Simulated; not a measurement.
# P2O7Cu2, PBEsol +U: a self-consistent calculation at fixed positions

Program: an electronic-structure code (development build), plane waves with its own PAW datasets. The cell is a slab in vacuum. It was generated, and needn't be a real material.

## Input

Lengths are in Å, energies in eV and positions fractional. Keys for the starting density, mixing and convergence are left out.

```yaml
crystal:
  lattice:
    - [5.41645, 0.0, 0.0]
    - [-0.92512, -5.358868, 0.0]
    - [0.0, 0.0, 20.99858193]
  atoms:
    - { symbol: P, position: [0.214255, 0.210992, 0.40478924], spin: 2.35 }
    - { symbol: P, position: [0.988898, 0.996526, 0.57515476], spin: 2.35 }
    - { symbol: O, position: [0.210182, 0.220159, 0.59521076], spin: 2.35 }
    - { symbol: O, position: [0.101019, 0.407324, 0.44384937], spin: 2.35 }
    - { symbol: O, position: [0.794078, 0.106562, 0.53863866], spin: 2.35 }
    - { symbol: O, position: [0.103037, 0.802205, 0.53663818], spin: 2.35 }
    - { symbol: O, position: [0.403704, 0.101358, 0.44305126], spin: 2.35 }
    - { symbol: O, position: [0.537252, 0.541706, 0.54986582], spin: 2.35 }
    - { symbol: O, position: [0.659316, 0.666449, 0.43200261], spin: 2.35 }
    - { symbol: Cu, position: [0.782872, 0.417299, 0.49032703], spin: 2.35 }
    - { symbol: Cu, position: [0.412101, 0.796063, 0.4916895], spin: 2.35 }
kpoints:
  mp_grid: { grid: [4, 4, 1], shift: [0.0, 0.5, 0.0] }
magnetization:
  spin_polarized: true
scf:
  occupations: { method: fermi_dirac }
  lower_state_search: "off"
hamiltonian:
  pseudopotentials: { kind: paw }
  xc: pbesol
  hubbard:
    projectors: all-electron-ortho-atomic
    sites: [{ species: Cu, l: d, u_eff: 2.59 }]
efield:
  axis: 3
  dipole_correction: true
  amplitude: -0.068
basis:
  ecutwfc: 420
```

## Result

- Free energy: -18571.2941 eV per cell, -1688.2995 eV per atom (its zero depends on the PAW datasets)
- Valence electrons: 90
- Spin: collinear
- Total spin moment of the cell: about 3.4 μB

Electrons near each atom are the smooth valence density's integral over a sphere (radii in Å: P 1.39, O 0.95, Cu 1.40). The spheres may overlap, only waves up to 11 Å⁻¹ are summed, and the values aren't ionic charges. The spin moments are the program's own, from other spheres that don't overlap.

| Atom | Electrons | Spin moment, μB |
|---|---|---|
| P 1 | 6.83 | 0.01 |
| P 2 | 7.95 | 0.00 |
| O 3 | 5.59 | 0.03 |
| O 4 | 5.78 | 0.05 |
| O 5 | 5.84 | 0.02 |
| O 6 | 5.81 | 0.02 |
| O 7 | 5.84 | 0.04 |
| O 8 | 5.29 | 0.98 |
| O 9 | 5.31 | 0.95 |
| Cu 10 | 18.64 | 0.49 |
| Cu 11 | 18.71 | 0.48 |

Long-wave Fourier components of the smooth valence density, as its integral over the cell times exp(-iG·r), in electrons:

| h k l | d, Å | Re | Im |
|---|---|---|---|
| 0 0 1 | 20.999 | -84.8 | -1.25 |
| 0 0 2 | 10.499 | 71.0 | 2.50 |
| 0 0 3 | 7.000 | -52.7 | -3.80 |
| 0 1 0 | 5.359 | -6.98 | 0.81 |
| 1 0 0 | 5.338 | -8.14 | 0.71 |
| 0 0 4 | 5.250 | 34.7 | 5.17 |
| 0 1 1 | 5.192 | 7.93 | 0.91 |
| 0 1 -1 | 5.192 | 6.68 | -5.39 |
| 1 0 1 | 5.173 | 9.00 | 1.19 |
| 1 0 -1 | 5.173 | 7.94 | -5.37 |
| 0 1 2 | 4.773 | -8.90 | 0.16 |
| 0 1 -2 | 4.773 | -7.18 | 11.5 |
| 1 0 2 | 4.758 | -9.94 | -0.28 |
| 1 0 -2 | 4.758 | -8.48 | 11.4 |

This state isn't known to be the ground state.
